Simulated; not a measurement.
# HoGe3, PBE: a self-consistent calculation at fixed positions

Program: an electronic-structure code (development build), plane waves with its own PAW datasets. The cell is a known structure type with other elements put in, at an estimated volume. It was generated, and needn't be a real material.

## Input

Lengths are in Å, energies in eV and positions fractional. Keys for the starting density, mixing and convergence are left out.

```yaml
crystal:
  lattice:
    - [4.288235, 0.0, 0.0]
    - [0.0, 4.288235, 0.0]
    - [0.0, 0.0, 4.288235]
  atoms:
    - { symbol: Ho, position: [0.0, 0.0, 0.0] }
    - { symbol: Ge, position: [0.0, 0.5, 0.5] }
    - { symbol: Ge, position: [0.5, 0.0, 0.5] }
    - { symbol: Ge, position: [0.5, 0.5, 0.0] }
kpoints:
  mp_grid: { grid: [4, 4, 4], shift: [0.0, 0.0, 0.0] }
magnetization:
  spin_polarized: false
scf:
  occupations: { method: fermi_dirac }
  lower_state_search: "off"
hamiltonian:
  pseudopotentials: { kind: paw }
  xc: pbe
basis:
  ecutwfc: 420
```

## Result

- Free energy: -24203.8057 eV per cell, -6050.9514 eV per atom (its zero depends on the PAW datasets)
- Energy extrapolated to zero smearing: -24203.5213 eV per cell
- Valence electrons: 63
- k-points at the start of the run: 10
- Spin: not polarised

Electrons near each atom are the smooth valence density's integral over a sphere (radii in Å: Ho 1.40, Ge 1.40). The spheres may overlap, only waves up to 11 Å⁻¹ are summed, and the values aren't ionic charges.

| Atom | Electrons |
|---|---|
| Ho 1 | 19.13 |
| Ge 2 | 12.85 |
| Ge 3 | 12.85 |
| Ge 4 | 12.85 |

Long-wave Fourier components of the smooth valence density, as the integral over the cell of the density times exp(-iG·r), in electrons:

| h k l | d, Å | Re | Im |
|---|---|---|---|
| 0 0 1 | 4.288 | 5.14 | 0.00 |
| 0 1 0 | 4.288 | 5.14 | 0.00 |
| 1 0 0 | 4.288 | 5.14 | 0.00 |
| 0 1 1 | 3.032 | 3.93 | 0.00 |
| 0 1 -1 | 3.032 | 3.93 | 0.00 |
| 1 0 1 | 3.032 | 3.93 | 0.00 |
| 1 0 -1 | 3.032 | 3.93 | 0.00 |
| 1 1 0 | 3.032 | 3.93 | 0.00 |
| 1 -1 0 | 3.032 | 3.93 | 0.00 |
| 1 1 1 | 2.476 | 37.3 | 0.00 |
| 1 1 -1 | 2.476 | 37.3 | 0.00 |
| 1 -1 1 | 2.476 | 37.3 | 0.00 |
| 1 -1 -1 | 2.476 | 37.3 | 0.00 |
| 0 0 2 | 2.144 | 33.2 | 0.00 |

This state isn't known to be the ground state. Spin polarisation was switched off, and a magnetic state may lie much lower.
